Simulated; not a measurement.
# S2CuSc, r2SCAN: a self-consistent calculation at fixed positions

Program: an electronic-structure code (development build), plane waves with its own PAW datasets. The cell is a slab in vacuum. It was generated, and needn't be a real material.

## Input

Lengths are in Å, energies in eV and positions fractional. Keys for the starting density, mixing and convergence are left out.

```yaml
crystal:
  lattice:
    - [6.479474, 0.0, 0.0]
    - [-0.290758, 6.029626, 0.0]
    - [0.0, 0.0, 17.13146282]
  atoms:
    - { symbol: S, position: [0.586155, 0.756703, 0.50203482] }
    - { symbol: S, position: [0.928998, 0.248237, 0.50139344] }
    - { symbol: Cu, position: [0.599356, 0.408147, 0.49616312] }
    - { symbol: Sc, position: [0.237017, 0.992896, 0.50383688] }
kpoints:
  mp_grid: { grid: [3, 3, 1], shift: [0.0, 0.5, 0.0] }
magnetization:
  spin_polarized: true
scf:
  occupations: { method: fermi_dirac }
hamiltonian:
  pseudopotentials: { kind: paw }
  xc: r2scan
efield:
  axis: 3
  dipole_correction: true
basis:
  ecutwfc: 500
```

## Result

- Free energy: -10582.2416 eV per cell, -2645.5604 eV per atom (its zero depends on the PAW datasets)
- Energy extrapolated to zero smearing: -10582.2272 eV per cell
- Valence electrons: 42
- k-points at the start of the run: 5
- Spin: collinear, with every site's spin moment under 0.01 μB

Electrons near each atom are the smooth valence density's integral over a sphere (radii in Å: S 1.32, Cu 1.40, Sc 1.40). The spheres may overlap, only waves up to 11 Å⁻¹ are summed, and the values aren't ionic charges.

| Atom | Electrons |
|---|---|
| S 1 | 5.26 |
| S 2 | 5.16 |
| Cu 3 | 18.40 |
| Sc 4 | 9.11 |

Long-wave Fourier components of the smooth valence density, as its integral over the cell times exp(-iG·r), in electrons:

| h k l | d, Å | Re | Im |
|---|---|---|---|
| 0 0 1 | 17.131 | -41.2 | -0.08 |
| 0 0 2 | 8.566 | 39.1 | 0.17 |
| 1 0 0 | 6.472 | -13.4 | 6.42 |
| 1 0 1 | 6.054 | 13.7 | -5.96 |
| 1 0 -1 | 6.054 | 12.9 | -6.64 |
| 0 1 0 | 6.030 | -5.69 | -9.24 |
| 0 0 3 | 5.710 | -36.0 | -0.30 |
| 0 1 1 | 5.688 | 5.43 | 9.71 |
| 0 1 -1 | 5.688 | 5.94 | 8.61 |
| 1 0 2 | 5.164 | -13.8 | 5.31 |
| 1 0 -2 | 5.164 | -12.2 | 6.64 |
| 0 1 2 | 4.931 | -5.18 | -9.99 |
| 0 1 -2 | 4.931 | -6.17 | -7.86 |
| 1 -1 0 | 4.522 | 6.66 | -15.1 |

This state isn't known to be the ground state.
